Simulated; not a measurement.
# Pt4Sr4In2, a composed functional: a self-consistent calculation at fixed positions

Program: an electronic-structure code (development build), plane waves with its own PAW datasets. The cell is a crystal's, with a point defect. It was generated, and needn't be a real material.

## Input

Lengths are in Å, energies in eV and positions fractional. Keys for the starting density, mixing and convergence are left out.

```yaml
crystal:
  lattice:
    - [5.081611, 2.850226, 0.035936]
    - [5.079467, -2.846551, 0.022414]
    - [1.826118, -0.017573, -8.342289]
  atoms:
    - { symbol: Pt, position: [0.247601, 0.021648, 0.995606] }
    - { symbol: Pt, position: [0.038821, 0.69136, 0.485893] }
    - { symbol: Sr, position: [0.720054, 0.017299, 0.995154] }
    - { symbol: Pt, position: [0.981647, 0.293502, 0.489442] }
    - { symbol: In, position: [0.135947, 0.860452, 0.752299] }
    - { symbol: In, position: [0.867749, 0.14878, 0.252056] }
    - { symbol: Sr, position: [0.501567, 0.1894, 0.656949] }
    - { symbol: Sr, position: [0.783239, 0.497417, 0.86892] }
    - { symbol: Sr, position: [0.505893, 0.769753, 0.365199] }
    - { symbol: Pt, position: [0.212665, 0.483418, 0.150869] }
kpoints:
  mp_grid: { grid: [4, 4, 2], shift: [0.0, 0.0, 0.0] }
magnetization:
  spin_polarized: false
scf:
  occupations: { method: fermi_dirac }
  lower_state_search: "off"
hamiltonian:
  pseudopotentials: { kind: paw }
  xc: { exchange: { slater: 0.33, rpbe: 0.67 }, correlation: vwn5 }
basis:
  ecutwfc: 420
```

## Result

- Free energy: -75383.0535 eV per cell, -7538.3053 eV per atom (its zero depends on the PAW datasets)
- Energy extrapolated to zero smearing: -75382.9595 eV per cell
- Valence electrons: 138
- k-points at the start of the run: 20
- Spin: not polarised

Electrons near each atom are the smooth valence density's integral over a sphere (radii in Å: Pt 1.40, Sr 1.40, In 1.40). The spheres may overlap, only waves up to 11 Å⁻¹ are summed, and the values aren't ionic charges.

| Atom | Electrons |
|---|---|
| Pt 1 | 17.09 |
| Pt 2 | 17.03 |
| Sr 3 | 8.42 |
| Pt 4 | 17.08 |
| In 5 | 11.66 |
| In 6 | 11.64 |
| Sr 7 | 8.14 |
| Sr 8 | 8.17 |
| Sr 9 | 8.13 |
| Pt 10 | 16.74 |

Long-wave Fourier components of the smooth valence density, as its integral over the cell times exp(-iG·r), in electrons:

| h k l | d, Å | Re | Im |
|---|---|---|---|
| 0 0 1 | 8.353 | -2.76 | -8.34 |
| 1 1 0 | 4.969 | 4.20 | -1.72 |
| 1 0 0 | 4.946 | 32.7 | -17.2 |
| 0 1 0 | 4.939 | 6.85 | -4.84 |
| 1 1 1 | 4.725 | 5.10 | -1.15 |
| 0 1 1 | 4.467 | 8.78 | 5.98 |
| 1 0 1 | 4.455 | -19.2 | -14.6 |
| 0 0 2 | 4.176 | 20.2 | -0.42 |
| 1 0 -1 | 4.081 | -16.3 | -5.56 |
| 0 1 -1 | 4.064 | 20.6 | -13.3 |
| 1 1 -1 | 3.926 | -4.69 | -4.95 |
| 1 1 2 | 3.586 | 6.43 | -7.35 |
| 0 1 2 | 3.373 | -8.45 | 4.47 |
| 1 0 2 | 3.360 | -2.38 | -3.01 |

This state isn't known to be the ground state.
